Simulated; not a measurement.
# Au2Br6Cs2, PBEsol with spin-orbit coupling: a self-consistent calculation at fixed positions

Program: an electronic-structure code (development build), plane waves with its own PAW datasets. The cell is strained, with displaced atoms. It was generated, and needn't be a real material.

## Input

Lengths are in Å, energies in eV and positions fractional. Keys for the starting density, mixing and convergence are left out.

```yaml
crystal:
  lattice:
    - [0.11841, 7.708491, 0.13432]
    - [8.089244, 0.11841, 0.240899]
    - [3.928289, 3.815575, -5.377959]
  atoms:
    - { symbol: Au, position: [0.964405, 0.004589, 0.030072] }
    - { symbol: Au, position: [0.486032, 0.488554, 0.994478] }
    - { symbol: Br, position: [0.192165, 0.219523, 0.022226] }
    - { symbol: Br, position: [0.200688, 0.797303, 0.991234] }
    - { symbol: Br, position: [0.793136, 0.797111, 0.019754] }
    - { symbol: Br, position: [0.76097, 0.224921, 0.019153] }
    - { symbol: Br, position: [0.736203, 0.71163, 0.582638] }
    - { symbol: Br, position: [0.25351, 0.252555, 0.484588] }
    - { symbol: Cs, position: [0.729466, 0.247181, 0.517096] }
    - { symbol: Cs, position: [0.23252, 0.746936, 0.513391] }
kpoints:
  mp_grid: { grid: [3, 3, 3], shift: [0.5, 0.0, 0.5] }
magnetization:
  noncollinear: true
  spin_orbit: true
scf:
  occupations: { method: fermi_dirac, width: 0.0289 }
hamiltonian:
  pseudopotentials: { kind: paw_fr }
  xc: pbesol
basis:
  ecutwfc: 420
```

## Result

- Free energy: -53696.1052 eV per cell, -5369.6105 eV per atom (its zero depends on the PAW datasets)
- Energy extrapolated to zero smearing: -53696.1052 eV per cell
- Valence electrons: 98
- k-points at the start of the run: 14
- Spin: spinor wavefunctions, with every site's spin moment under 0.01 μB

Electrons near each atom are the smooth valence density's integral over a sphere (radii in Å: Au 1.40, Br 1.40, Cs 1.40). The spheres may overlap, only waves up to 11 Å⁻¹ are summed, and the values aren't ionic charges.

| Atom | Electrons |
|---|---|
| Au 1 | 18.20 |
| Au 2 | 17.76 |
| Br 3 | 6.09 |
| Br 4 | 6.09 |
| Br 5 | 6.31 |
| Br 6 | 6.18 |
| Br 7 | 6.17 |
| Br 8 | 6.01 |
| Cs 9 | 6.67 |
| Cs 10 | 6.67 |

Long-wave Fourier components of the smooth valence density, as its integral over the cell times exp(-iG·r), in electrons:

| h k l | d, Å | Re | Im |
|---|---|---|---|
| 0 1 0 | 6.729 | 3.93 | -2.27 |
| 1 0 0 | 6.433 | 4.56 | 2.57 |
| 0 1 1 | 6.352 | 1.96 | -5.82 |
| 1 0 1 | 6.233 | 3.73 | -0.95 |
| 1 1 1 | 5.654 | 32.3 | 3.48 |
| 0 0 1 | 5.556 | 31.1 | -0.89 |
| 1 -1 0 | 5.496 | 31.3 | 1.37 |
| 1 1 0 | 4.103 | 30.5 | 5.61 |
| 0 2 1 | 4.038 | 30.5 | 1.82 |
| 1 -1 1 | 3.941 | 30.8 | 2.49 |
| 1 -1 -1 | 3.874 | 27.6 | 6.52 |
| 2 0 1 | 3.851 | 29.9 | 5.29 |
| 1 1 2 | 3.836 | 30.1 | 3.93 |
| 1 2 1 | 3.514 | -3.55 | -2.82 |

This state isn't known to be the ground state.
